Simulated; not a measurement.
# Ho2Cu2As4, PBE: a self-consistent calculation at fixed positions

Program: an electronic-structure code (development build), plane waves with its own PAW datasets. The cell is a slab in vacuum. It was generated, and needn't be a real material.

## Input

Lengths are in Å, energies in eV and positions fractional. Keys for the starting density, mixing and convergence are left out.

```yaml
crystal:
  lattice:
    - [9.685932, 0.0, 0.0]
    - [-0.011447, -3.820949, 0.0]
    - [0.0, 0.0, 18.98523438]
  atoms:
    - { symbol: Ho, position: [0.242942, 0.241412, 0.45074699], spin: -4.0 }
    - { symbol: Ho, position: [0.76016, 0.730507, 0.54926323], spin: -4.0 }
    - { symbol: Cu, position: [0.504866, 0.258581, 0.55228364], spin: 1.0 }
    - { symbol: Cu, position: [0.501606, 0.737136, 0.45255758], spin: 1.0 }
    - { symbol: As, position: [0.004319, 0.249465, 0.55054073] }
    - { symbol: As, position: [0.000558, 0.752201, 0.44771636] }
    - { symbol: As, position: [0.340413, 0.753968, 0.54896061] }
    - { symbol: As, position: [0.65868, 0.249212, 0.44796982] }
kpoints:
  mp_grid: { grid: [2, 5, 1], shift: [0.5, 0.0, 0.0] }
magnetization:
  spin_polarized: true
scf:
  occupations: { method: fermi_dirac, width: 0.0604 }
hamiltonian:
  pseudopotentials: { kind: paw }
  xc: pbe
efield:
  axis: 3
  dipole_correction: true
basis:
  ecutwfc: 420
```

## Result

- Free energy: -55314.5783 eV per cell, -6914.3223 eV per atom (its zero depends on the PAW datasets)
- Energy extrapolated to zero smearing: -55314.5208 eV per cell
- Valence electrons: 140
- k-points at the start of the run: 5
- Spin: collinear
- Total spin moment of the cell: about -7.0 μB

Electrons near each atom are the smooth valence density's integral over a sphere (radii in Å: Ho 1.40, Cu 1.40, As 1.40). The spheres may overlap, only waves up to 11 Å⁻¹ are summed, and the values aren't ionic charges. The spin moments are the program's own, from other spheres that don't overlap.

| Atom | Electrons | Spin moment, μB |
|---|---|---|
| Ho 1 | 18.92 | -3.49 |
| Ho 2 | 18.91 | -3.48 |
| Cu 3 | 18.56 | -0.01 |
| Cu 4 | 18.65 | -0.01 |
| As 5 | 13.90 | 0.02 |
| As 6 | 13.89 | 0.02 |
| As 7 | 14.11 | 0.00 |
| As 8 | 14.08 | 0.00 |

Long-wave Fourier components of the smooth valence density, as the integral over the cell of the density times exp(-iG·r), in electrons:

| h k l | d, Å | Re | Im |
|---|---|---|---|
| 0 0 1 | 18.985 | -132 | 0.12 |
| 1 0 0 | 9.686 | -21.6 | 0.24 |
| 0 0 2 | 9.493 | 108 | -0.21 |
| 1 0 1 | 8.628 | 16.3 | -0.56 |
| 1 0 -1 | 8.628 | 24.7 | 0.25 |
| 1 0 2 | 6.780 | -9.57 | 0.57 |
| 1 0 -2 | 6.780 | -25.2 | -0.72 |
| 0 0 3 | 6.328 | -74.5 | 0.25 |
| 1 0 3 | 5.298 | 2.25 | -0.22 |
| 1 0 -3 | 5.298 | 23.0 | 1.00 |
| 2 0 0 | 4.843 | 14.6 | -1.56 |
| 0 0 4 | 4.746 | 36.4 | -0.20 |
| 2 0 1 | 4.693 | -21.5 | 1.80 |
| 2 0 -1 | 4.693 | -5.83 | 0.98 |

This state isn't known to be the ground state. An open f shell has many self-consistent states, and a run often ends in a higher one.
